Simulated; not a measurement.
# I2N2Rh2, HSE06: a self-consistent calculation at fixed positions

Program: an electronic-structure code (development build), plane waves with its own PAW datasets. The cell is a known structure type with other elements put in, at an estimated volume. It was generated, and needn't be a real material.

## Input

Lengths are in Å, energies in eV and positions fractional. Keys for the starting density, mixing and convergence are left out.

```yaml
crystal:
  lattice:
    - [3.786706, 0.0, 0.0]
    - [0.0, 3.786706, 0.0]
    - [0.0, 0.0, 8.736946]
  atoms:
    - { symbol: I, position: [0.0, 0.5, 0.669] }
    - { symbol: I, position: [0.5, 0.0, 0.331] }
    - { symbol: "N", position: [0.0, 0.0, 0.0] }
    - { symbol: "N", position: [0.5, 0.5, 0.0] }
    - { symbol: Rh, position: [0.0, 0.5, 0.121], spin: 1.0 }
    - { symbol: Rh, position: [0.5, 0.0, 0.879], spin: -1.0 }
kpoints:
  mp_grid: { grid: [5, 5, 2], shift: [0, 0, 0] }
magnetization:
  spin_polarized: true
scf:
  occupations: { method: fermi_dirac }
hamiltonian:
  pseudopotentials: { kind: paw }
  xc: hse06
basis:
  ecutwfc: 420
```

## Result

- Free energy: -28606.0851 eV per cell, -4767.6809 eV per atom (its zero depends on the PAW datasets)
- Energy extrapolated to zero smearing: -28606.0501 eV per cell
- Valence electrons: 78
- k-points at the start of the run: 12
- Spin: collinear
- Total spin moment of the cell: about -2.2 μB

Electrons near each atom are the smooth valence density's integral over a sphere (radii in Å: I 1.40, N 1.02, Rh 1.40). The spheres may overlap, only waves up to 11 Å⁻¹ are summed, and the values aren't ionic charges. The spin moments are the program's own, from other spheres that don't overlap.

| Atom | Electrons | Spin moment, μB |
|---|---|---|
| I 1 | 15.02 | -0.11 |
| I 2 | 15.02 | -0.11 |
| N 3 | 4.59 | 0.34 |
| N 4 | 4.59 | 0.34 |
| Rh 5 | 15.96 | -1.10 |
| Rh 6 | 15.96 | -1.10 |

Long-wave Fourier components of the smooth valence density, as its integral over the cell times exp(-iG·r), in electrons:

| h k l | d, Å | Re | Im |
|---|---|---|---|
| 0 0 1 | 8.737 | 17.2 | 0.00 |
| 0 0 2 | 4.369 | -3.98 | 0.00 |
| 0 1 1 | 3.474 | 0.00 | -3.65 |
| 0 1 -1 | 3.474 | 0.00 | 3.65 |
| 1 0 1 | 3.474 | 0.00 | 3.65 |
| 1 0 -1 | 3.474 | 0.00 | -3.65 |
| 0 0 3 | 2.912 | 12.7 | 0.00 |
| 0 1 2 | 2.861 | 0.00 | 36.7 |
| 0 1 -2 | 2.861 | 0.00 | -36.7 |
| 1 0 2 | 2.861 | 0.00 | -36.7 |
| 1 0 -2 | 2.861 | 0.00 | 36.7 |
| 1 1 0 | 2.678 | -31.3 | 0.00 |
| 1 -1 0 | 2.678 | -31.3 | 0.00 |
| 1 1 1 | 2.560 | 0.80 | 0.00 |

This state isn't known to be the ground state.
